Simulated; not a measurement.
# PdSe2O8HgNa, a composed functional: a self-consistent calculation at fixed positions

Program: an electronic-structure code (development build), plane waves with its own PAW datasets. The cell is a crystal's, with a point defect. It was generated, and needn't be a real material.

## Input

Lengths are in Å, energies in eV and positions fractional. Keys for the starting density, mixing and convergence are left out.

```yaml
crystal:
  lattice:
    - [5.043388, -0.135937, 0.151499]
    - [1.856136, 5.484825, 0.034359]
    - [0.651652, 1.8441, 7.402555]
  atoms:
    - { symbol: Pd, position: [0.472538, 0.979225, 0.50533] }
    - { symbol: Se, position: [0.103856, 0.674404, 0.733038] }
    - { symbol: Se, position: [0.879357, 0.314703, 0.296075] }
    - { symbol: O, position: [0.267845, 0.752061, 0.512503] }
    - { symbol: O, position: [0.750328, 0.215294, 0.497855] }
    - { symbol: O, position: [0.103301, 0.858854, 0.85489] }
    - { symbol: O, position: [0.896544, 0.131628, 0.139997] }
    - { symbol: O, position: [0.325192, 0.377477, 0.825256] }
    - { symbol: O, position: [0.721277, 0.58842, 0.204551] }
    - { symbol: O, position: [0.19733, 0.320323, 0.32705] }
    - { symbol: O, position: [0.786118, 0.702049, 0.645267] }
    - { symbol: Hg, position: [0.801811, 0.269225, 0.825801] }
    - { symbol: Na, position: [0.214691, 0.715847, 0.203131] }
kpoints:
  mp_grid: { grid: [4, 4, 3], shift: [0.0, 0.0, 0.5] }
magnetization:
  spin_polarized: false
scf:
  occupations: { method: cold, width: 0.2886 }
  lower_state_search: "off"
hamiltonian:
  pseudopotentials: { kind: paw }
  xc: { exchange: r2scan, correlation: pbe }
basis:
  ecutwfc: 500
```

## Result

- Free energy: -37791.3463 eV per cell, -2907.0266 eV per atom (its zero depends on the PAW datasets)
- Energy extrapolated to zero smearing: -37791.3283 eV per cell
- Valence electrons: 127
- k-points at the start of the run: 26
- Spin: not polarised

Electrons near each atom are the smooth valence density's integral over a sphere (radii in Å: Pd 1.40, Se 1.40, O 0.95, Hg 1.40, Na 1.40). The spheres may overlap, only waves up to 11 Å⁻¹ are summed, and the values aren't ionic charges.

| Atom | Electrons |
|---|---|
| Pd 1 | 17.38 |
| Se 2 | 17.28 |
| Se 3 | 18.22 |
| O 4 | 5.75 |
| O 5 | 5.83 |
| O 6 | 5.86 |
| O 7 | 5.67 |
| O 8 | 5.65 |
| O 9 | 5.93 |
| O 10 | 5.82 |
| O 11 | 5.71 |
| Hg 12 | 18.34 |
| Na 13 | 8.27 |

Long-wave Fourier components of the smooth valence density, as its integral over the cell times exp(-iG·r), in electrons:

| h k l | d, Å | Re | Im |
|---|---|---|---|
| 0 0 1 | 7.387 | -17.7 | 8.74 |
| 0 1 0 | 5.369 | -4.22 | -7.77 |
| 0 1 1 | 4.949 | -22.7 | -6.04 |
| 1 0 0 | 4.820 | 19.7 | 7.08 |
| 1 1 0 | 4.217 | 20.2 | -6.07 |
| 1 0 1 | 4.099 | 17.8 | 5.59 |
| 1 1 1 | 4.065 | -3.36 | 9.32 |
| 1 0 -1 | 3.977 | 13.5 | 2.15 |
| 0 1 -1 | 3.916 | -0.76 | -7.18 |
| 0 0 2 | 3.693 | -25.9 | 10.6 |
| 0 1 2 | 3.458 | 59.1 | -0.29 |
| 1 1 -1 | 3.360 | 40.3 | 0.25 |
| 1 -1 0 | 3.175 | -44.9 | 2.09 |
| 1 1 2 | 3.139 | -10.1 | 4.76 |

This state isn't known to be the ground state.
